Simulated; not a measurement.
# Tl2Zn4, a composed functional: a self-consistent calculation at fixed positions

Program: an electronic-structure code (development build), plane waves with its own PAW datasets. The cell is a known structure type with other elements put in, then strained and with its atoms displaced. It was generated, and needn't be a real material.

## Input

Lengths are in Å, energies in eV and positions fractional. Keys for the starting density, mixing and convergence are left out.

```yaml
crystal:
  lattice:
    - [2.349284, 4.13252, -0.154149]
    - [-2.165396, 4.026352, -0.134671]
    - [-0.024298, -0.208013, 5.49834]
  atoms:
    - { symbol: Tl, position: [0.332907, 0.345998, 0.248296] }
    - { symbol: Tl, position: [0.660118, 0.68386, 0.774918] }
    - { symbol: Zn, position: [0.335526, 0.3848, 0.773076] }
    - { symbol: Zn, position: [0.668598, 0.647023, 0.285095] }
    - { symbol: Zn, position: [0.029217, 0.985773, 0.016002] }
    - { symbol: Zn, position: [0.988411, 0.961909, 0.517052] }
kpoints:
  mp_grid: { grid: [3, 3, 2], shift: [0, 0, 0] }
magnetization:
  spin_polarized: false
scf:
  occupations: { method: fermi_dirac, width: 0.0617 }
hamiltonian:
  pseudopotentials: { kind: paw }
  xc:
    exchange: pbe
    correlation: pbe
    exx: { coeff: 0.172, omega: 0.281 }
basis:
  ecutwfc: 420
```

## Result

The hybrid ran on the mesh above. Its free energy and density were then corrected to a 5×5×4 mesh, by adding the change that a PBE run showed between the two meshes.

- Free energy: -36166.1711 eV per cell, -6027.6952 eV per atom (its zero depends on the PAW datasets)
- Valence electrons: 74
- k-points at the start of the run: 10
- Spin: not polarised

Electrons near each atom are the smooth valence density's integral over a sphere (radii in Å: Tl 1.40, Zn 1.40). The spheres may overlap, only waves up to 11 Å⁻¹ are summed, and the values aren't ionic charges.

| Atom | Electrons |
|---|---|
| Tl 1 | 11.56 |
| Tl 2 | 11.53 |
| Zn 3 | 11.47 |
| Zn 4 | 11.39 |
| Zn 5 | 11.25 |
| Zn 6 | 11.23 |

Long-wave Fourier components of the smooth valence density, as its integral over the cell times exp(-iG·r), in electrons:

| h k l | d, Å | Re | Im |
|---|---|---|---|
| 0 0 1 | 5.487 | 0.97 | 0.09 |
| 1 1 0 | 4.068 | 4.30 | 3.35 |
| 1 0 0 | 4.024 | 0.23 | -1.14 |
| 0 1 0 | 3.871 | -2.58 | 5.19 |
| 1 1 -1 | 3.388 | 3.95 | -2.41 |
| 1 0 -1 | 3.311 | -2.40 | -3.70 |
| 0 1 -1 | 3.208 | 0.31 | -2.60 |
| 1 0 1 | 3.182 | 1.60 | -4.47 |
| 1 1 1 | 3.160 | -3.74 | -0.40 |
| 0 1 1 | 3.120 | -0.33 | -2.72 |
| 0 0 2 | 2.744 | -11.4 | 4.21 |
| 2 1 0 | 2.373 | 38.0 | -1.55 |
| 1 1 -2 | 2.356 | 20.0 | 5.48 |
| 1 0 -2 | 2.312 | 27.8 | 5.98 |

This state isn't known to be the ground state.
